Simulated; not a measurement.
# Pb2Rb2F2, RPBE: a self-consistent calculation at fixed positions

Program: an electronic-structure code (development build), plane waves with its own PAW datasets. The cell is a known structure type with other elements put in, at an estimated volume. It was generated, and needn't be a real material.

## Input

Lengths are in Å, energies in eV and positions fractional. Keys for the starting density, mixing and convergence are left out.

```yaml
crystal:
  lattice:
    - [4.401002, 0.0, 0.0]
    - [0.0, 4.401002, 0.0]
    - [0.0, 0.0, 7.991293]
  atoms:
    - { symbol: Pb, position: [0.0, 0.5, 0.195] }
    - { symbol: Pb, position: [0.5, 0.0, 0.805] }
    - { symbol: Rb, position: [0.0, 0.5, 0.65] }
    - { symbol: Rb, position: [0.5, 0.0, 0.35] }
    - { symbol: F, position: [0.5, 0.5, 0.0] }
    - { symbol: F, position: [0.0, 0.0, 0.0] }
kpoints:
  mp_grid: { grid: [4, 4, 3], shift: [0.5, 0.5, 0.5] }
magnetization:
  spin_polarized: false
scf:
  occupations: { method: fermi_dirac }
  lower_state_search: "off"
hamiltonian:
  pseudopotentials: { kind: paw }
  xc: rpbe
basis:
  ecutwfc: 420
```

## Result

- Free energy: -32010.2671 eV per cell, -5335.0445 eV per atom (its zero depends on the PAW datasets)
- Energy extrapolated to zero smearing: -32010.2201 eV per cell
- Valence electrons: 60
- k-points at the start of the run: 6
- Spin: not polarised

Electrons near each atom are the smooth valence density's integral over a sphere (radii in Å: Pb 1.40, Rb 1.40, F 0.96). The spheres may overlap, only waves up to 11 Å⁻¹ are summed, and the values aren't ionic charges.

| Atom | Electrons |
|---|---|
| Pb 1 | 11.90 |
| Pb 2 | 11.90 |
| Rb 3 | 7.54 |
| Rb 4 | 7.54 |
| F 5 | 6.62 |
| F 6 | 6.62 |

Long-wave Fourier components of the smooth valence density, as its integral over the cell times exp(-iG·r), in electrons:

| h k l | d, Å | Re | Im |
|---|---|---|---|
| 0 0 1 | 7.991 | 13.0 | 0.00 |
| 0 0 2 | 3.996 | -5.90 | 0.00 |
| 0 1 1 | 3.855 | 0.00 | 8.73 |
| 0 1 -1 | 3.855 | 0.00 | -8.73 |
| 1 0 1 | 3.855 | 0.00 | -8.73 |
| 1 0 -1 | 3.855 | 0.00 | 8.73 |
| 1 1 0 | 3.112 | -12.8 | 0.00 |
| 1 -1 0 | 3.112 | -12.8 | 0.00 |
| 0 1 2 | 2.958 | 0.00 | 17.0 |
| 0 1 -2 | 2.958 | 0.00 | -17.0 |
| 1 0 2 | 2.958 | 0.00 | -17.0 |
| 1 0 -2 | 2.958 | 0.00 | 17.0 |
| 1 1 1 | 2.900 | 10.6 | 0.00 |
| 1 1 -1 | 2.900 | 10.6 | 0.00 |

This state isn't known to be the ground state.
